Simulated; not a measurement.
# InDyAg2, PBE: a self-consistent calculation at fixed positions

Program: an electronic-structure code (development build), plane waves with its own PAW datasets. The cell is a known structure type with other elements put in, at an estimated volume. It was generated, and needn't be a real material.

## Input

Lengths are in Å, energies in eV and positions fractional. Keys for the starting density, mixing and convergence are left out.

```yaml
crystal:
  lattice:
    - [0.0, 3.438394, 3.438394]
    - [3.438394, 0.0, 3.438394]
    - [3.438394, 3.438394, 0.0]
  atoms:
    - { symbol: In, position: [0.5, 0.5, 0.5] }
    - { symbol: Dy, position: [0.0, 0.0, 0.0] }
    - { symbol: Ag, position: [0.25, 0.25, 0.25] }
    - { symbol: Ag, position: [0.75, 0.75, 0.75] }
kpoints:
  mp_grid: { grid: [5, 5, 5], shift: [0.0, 0.0, 0.0] }
magnetization:
  spin_polarized: false
scf:
  occupations: { method: gaussian, width: 0.1216 }
  lower_state_search: "off"
hamiltonian:
  pseudopotentials: { kind: paw }
  xc: pbe
basis:
  ecutwfc: 420
```

## Result

- Free energy: -31381.5821 eV per cell, -7845.3955 eV per atom (its zero depends on the PAW datasets)
- Energy extrapolated to zero smearing: -31381.4230 eV per cell
- Valence electrons: 71
- k-points at the start of the run: 10
- Spin: not polarised

Electrons near each atom are the smooth valence density's integral over a sphere (radii in Å: In 1.40, Dy 1.40, Ag 1.40). The spheres may overlap, only waves up to 11 Å⁻¹ are summed, and the values aren't ionic charges.

| Atom | Electrons |
|---|---|
| In 1 | 11.52 |
| Dy 2 | 17.98 |
| Ag 3 | 18.15 |
| Ag 4 | 18.15 |

Long-wave Fourier components of the smooth valence density, as its integral over the cell times exp(-iG·r), in electrons:

| h k l | d, Å | Re | Im |
|---|---|---|---|
| 0 0 1 | 3.970 | 5.67 | 0.00 |
| 0 1 0 | 3.970 | 5.67 | 0.00 |
| 1 0 0 | 3.970 | 5.67 | 0.00 |
| 1 1 1 | 3.970 | 5.67 | 0.00 |
| 0 1 1 | 3.438 | -5.34 | 0.00 |
| 1 0 1 | 3.438 | -5.34 | 0.00 |
| 1 1 0 | 3.438 | -5.34 | 0.00 |
| 0 1 -1 | 2.431 | 37.8 | 0.00 |
| 1 0 -1 | 2.431 | 37.8 | 0.00 |
| 1 1 2 | 2.431 | 37.8 | 0.00 |
| 1 2 1 | 2.431 | 37.8 | 0.00 |
| 1 -1 0 | 2.431 | 37.8 | 0.00 |
| 2 1 1 | 2.431 | 37.8 | 0.00 |
| 0 1 2 | 2.073 | 4.12 | 0.00 |

This state isn't known to be the ground state.
